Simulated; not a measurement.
# Cd6Nb2, a composed functional: a self-consistent calculation at fixed positions

Program: an electronic-structure code (development build), plane waves with its own PAW datasets. The cell is a crystal's, with a point defect. It was generated, and needn't be a real material.

## Input

Lengths are in Å, energies in eV and positions fractional. Keys for the starting density, mixing and convergence are left out.

```yaml
crystal:
  lattice:
    - [8.354469, 0.056594, 0.253257]
    - [0.028297, 4.109428, 0.020726]
    - [0.126628, 0.020726, 4.200056]
  atoms:
    - { symbol: Cd, position: [0.996153, 0.500905, 0.489781] }
    - { symbol: Cd, position: [0.500944, 0.503854, 0.50343] }
    - { symbol: Cd, position: [0.245287, 0.981228, 0.499897] }
    - { symbol: Nb, position: [0.748642, 0.012924, 0.48478] }
    - { symbol: Cd, position: [0.247187, 0.486504, 0.998501] }
    - { symbol: Cd, position: [0.747043, 0.50046, 0.000198] }
    - { symbol: Nb, position: [0.989729, 0.994575, 0.001307] }
    - { symbol: Cd, position: [0.504901, 0.003917, 0.012329] }
kpoints:
  mp_grid: { grid: [2, 5, 4], shift: [0.5, 0.0, 0.0] }
magnetization:
  spin_polarized: false
scf:
  occupations: { method: fermi_dirac, width: 0.0725 }
  lower_state_search: "off"
hamiltonian:
  pseudopotentials: { kind: paw }
  xc: { exchange: pbe, correlation: lda }
basis:
  ecutwfc: 420
```

## Result

- Free energy: -59045.4634 eV per cell, -7380.6829 eV per atom (its zero depends on the PAW datasets)
- Energy extrapolated to zero smearing: -59045.4254 eV per cell
- Valence electrons: 146
- k-points at the start of the run: 20
- Spin: not polarised

Electrons near each atom are the smooth valence density's integral over a sphere (radii in Å: Cd 1.40, Nb 1.40). The spheres may overlap, only waves up to 11 Å⁻¹ are summed, and the values aren't ionic charges.

| Atom | Electrons |
|---|---|
| Cd 1 | 19.08 |
| Cd 2 | 19.02 |
| Cd 3 | 18.97 |
| Nb 4 | 11.43 |
| Cd 5 | 18.99 |
| Cd 6 | 19.11 |
| Nb 7 | 11.40 |
| Cd 8 | 19.00 |

Long-wave Fourier components of the smooth valence density, as the integral over the cell of the density times exp(-iG·r), in electrons:

| h k l | d, Å | Re | Im |
|---|---|---|---|
| 1 0 0 | 8.342 | -6.55 | -5.05 |
| 0 0 1 | 4.194 | 0.02 | -2.78 |
| 2 0 0 | 4.171 | -0.08 | -1.44 |
| 0 1 0 | 4.109 | -13.8 | 0.22 |
| 1 0 1 | 3.841 | -6.18 | 7.30 |
| 1 1 0 | 3.706 | -5.31 | -5.82 |
| 1 -1 0 | 3.667 | -7.56 | -6.64 |
| 1 0 -1 | 3.660 | -8.23 | 7.66 |
| 2 0 1 | 3.051 | -13.6 | -1.63 |
| 0 1 1 | 2.949 | 0.04 | -3.91 |
| 2 1 0 | 2.947 | -0.02 | 0.10 |
| 0 1 -1 | 2.921 | 0.17 | -1.34 |
| 2 -1 0 | 2.908 | 0.00 | -0.62 |
| 2 0 -1 | 2.872 | -13.4 | 0.59 |

This state isn't known to be the ground state.
